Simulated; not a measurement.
# Ho2Se2, PBE +U: a self-consistent calculation at fixed positions

Program: an electronic-structure code (development build), plane waves with its own PAW datasets. The cell is strained, with displaced atoms. It was generated, and needn't be a real material.

## Input

Lengths are in Å, energies in eV and positions fractional. Keys for the starting density, mixing and convergence are left out.

```yaml
crystal:
  lattice:
    - [-2.720385, -0.002862, 2.771844]
    - [2.727351, -0.011497, 2.778811]
    - [-0.008635, 5.473464, -0.014359]
  atoms:
    - { symbol: Ho, position: [0.018985, 0.016116, 0.994579] }
    - { symbol: Ho, position: [0.477097, 0.488892, 0.520832] }
    - { symbol: Se, position: [0.98543, 0.005868, 0.496165] }
    - { symbol: Se, position: [0.480933, 0.480766, 0.992976] }
kpoints:
  mp_grid: { grid: [5, 5, 4], shift: [0.0, 0.0, 0.0] }
magnetization:
  spin_polarized: false
scf:
  occupations: { method: methfessel_paxton, width: 0.2094 }
hamiltonian:
  pseudopotentials: { kind: paw }
  xc: pbe
  hubbard:
    projectors: all-electron-ortho-atomic
    sites: [{ species: Ho, l: f, u: 6.19, j: 0.57 }]
basis:
  ecutwfc: 420
```

## Result

- Free energy: -33573.2050 eV per cell, -8393.3012 eV per atom (its zero depends on the PAW datasets)
- Energy extrapolated to zero smearing: -33573.1920 eV per cell
- Valence electrons: 74
- k-points at the start of the run: 51
- Spin: not polarised

Electrons near each atom are the smooth valence density's integral over a sphere (radii in Å: Ho 1.40, Se 1.40). The spheres may overlap, only waves up to 11 Å⁻¹ are summed, and the values aren't ionic charges.

| Atom | Electrons |
|---|---|
| Ho 1 | 19.20 |
| Ho 2 | 19.19 |
| Se 3 | 15.41 |
| Se 4 | 15.46 |

Eigenvalues of the Hubbard occupation matrices (for one spin):

- Ho 1 4f: 0.00 0.32 0.99 0.99 1.00 1.00 1.00
- Ho 2 4f: 0.00 0.32 0.99 0.99 1.00 1.00 1.00

Long-wave Fourier components of the smooth valence density, as its integral over the cell times exp(-iG·r), in electrons:

| h k l | d, Å | Re | Im |
|---|---|---|---|
| 0 0 1 | 5.473 | 0.13 | 3.26 |
| 0 1 0 | 3.893 | 0.04 | -4.71 |
| 1 0 0 | 3.883 | 0.09 | -4.52 |
| 0 1 -1 | 3.181 | 5.19 | 0.74 |
| 1 0 -1 | 3.169 | 4.89 | 0.05 |
| 1 0 1 | 3.165 | 5.71 | -4.19 |
| 0 1 1 | 3.163 | 5.61 | -3.54 |
| 1 1 0 | 2.775 | 45.6 | 2.96 |
| 0 0 2 | 2.737 | 45.5 | -1.02 |
| 1 -1 0 | 2.724 | 45.7 | 2.01 |
| 1 1 -1 | 2.481 | 0.13 | -5.36 |
| 1 1 1 | 2.470 | -0.52 | -1.19 |
| 1 -1 1 | 2.442 | 0.13 | -0.16 |
| 1 -1 -1 | 2.436 | 0.28 | -4.37 |

This state isn't known to be the ground state.
